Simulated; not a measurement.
# O7Cu3YBa2, r2SCAN: a self-consistent calculation at fixed positions

Program: an electronic-structure code (development build), plane waves with its own PAW datasets. The cell is strained, with displaced atoms. It was generated, and needn't be a real material.

## Input

Lengths are in Å, energies in eV and positions fractional. Keys for the starting density, mixing and convergence are left out.

```yaml
crystal:
  lattice:
    - [3.831776, -0.030976, 0.021556]
    - [-0.031463, 3.904064, -0.011027]
    - [0.065807, -0.033143, 11.669184]
  atoms:
    - { symbol: O, position: [0.004408, 0.498927, 0.373496] }
    - { symbol: O, position: [0.011043, 0.501523, 0.626772] }
    - { symbol: Cu, position: [0.999228, 0.998902, 0.001879] }
    - { symbol: "Y", position: [0.498866, 0.497575, 0.49814] }
    - { symbol: Cu, position: [0.997201, 0.008401, 0.355223] }
    - { symbol: Cu, position: [0.998073, 0.002846, 0.643091] }
    - { symbol: O, position: [0.498235, 0.999828, 0.387636] }
    - { symbol: O, position: [0.501344, 0.003605, 0.60981] }
    - { symbol: O, position: [0.996171, 0.510156, 0.999106] }
    - { symbol: O, position: [0.99256, 0.999433, 0.155055] }
    - { symbol: O, position: [0.998977, 0.999593, 0.841037] }
    - { symbol: Ba, position: [0.503302, 0.505513, 0.182971] }
    - { symbol: Ba, position: [0.505301, 0.488498, 0.820749] }
kpoints:
  mp_grid: { grid: [5, 5, 2], shift: [0.5, 0.0, 0.5] }
magnetization:
  spin_polarized: false
scf:
  occupations: { method: fermi_dirac }
  lower_state_search: "off"
hamiltonian:
  pseudopotentials: { kind: paw }
  xc: r2scan
basis:
  ecutwfc: 500
```

## Result

- Free energy: -39670.7565 eV per cell, -3051.5967 eV per atom (its zero depends on the PAW datasets)
- Energy extrapolated to zero smearing: -39670.7059 eV per cell
- Valence electrons: 130
- k-points at the start of the run: 25
- Spin: not polarised

Electrons near each atom are the smooth valence density's integral over a sphere (radii in Å: O 0.95, Cu 1.40, Y 1.40, Ba 1.40). The spheres may overlap, only waves up to 11 Å⁻¹ are summed, and the values aren't ionic charges.

| Atom | Electrons |
|---|---|
| O 1 | 5.72 |
| O 2 | 5.70 |
| Cu 3 | 19.46 |
| Y 4 | 8.95 |
| Cu 5 | 19.05 |
| Cu 6 | 19.03 |
| O 7 | 5.73 |
| O 8 | 5.72 |
| O 9 | 5.64 |
| O 10 | 5.69 |
| O 11 | 5.66 |
| Ba 12 | 7.38 |
| Ba 13 | 7.38 |

Long-wave Fourier components of the smooth valence density, as the integral over the cell of the density times exp(-iG·r), in electrons:

| h k l | d, Å | Re | Im |
|---|---|---|---|
| 0 0 1 | 11.668 | -11.9 | -0.49 |
| 0 0 2 | 5.834 | 11.3 | -0.08 |
| 0 1 0 | 3.904 | 35.9 | -1.04 |
| 0 0 3 | 3.889 | 35.7 | -0.18 |
| 1 0 0 | 3.831 | 46.3 | 0.65 |
| 0 1 -1 | 3.708 | -1.45 | 1.41 |
| 0 1 1 | 3.696 | -1.36 | 1.04 |
| 1 0 1 | 3.652 | 10.4 | 0.56 |
| 1 0 -1 | 3.628 | 9.83 | 0.57 |
| 0 1 -2 | 3.253 | -0.20 | 1.44 |
| 0 1 2 | 3.236 | 1.38 | -0.17 |
| 1 0 2 | 3.219 | 6.31 | -0.90 |
| 1 0 -2 | 3.186 | 6.34 | 0.54 |
| 0 0 4 | 2.917 | -26.1 | -1.38 |

This state isn't known to be the ground state.
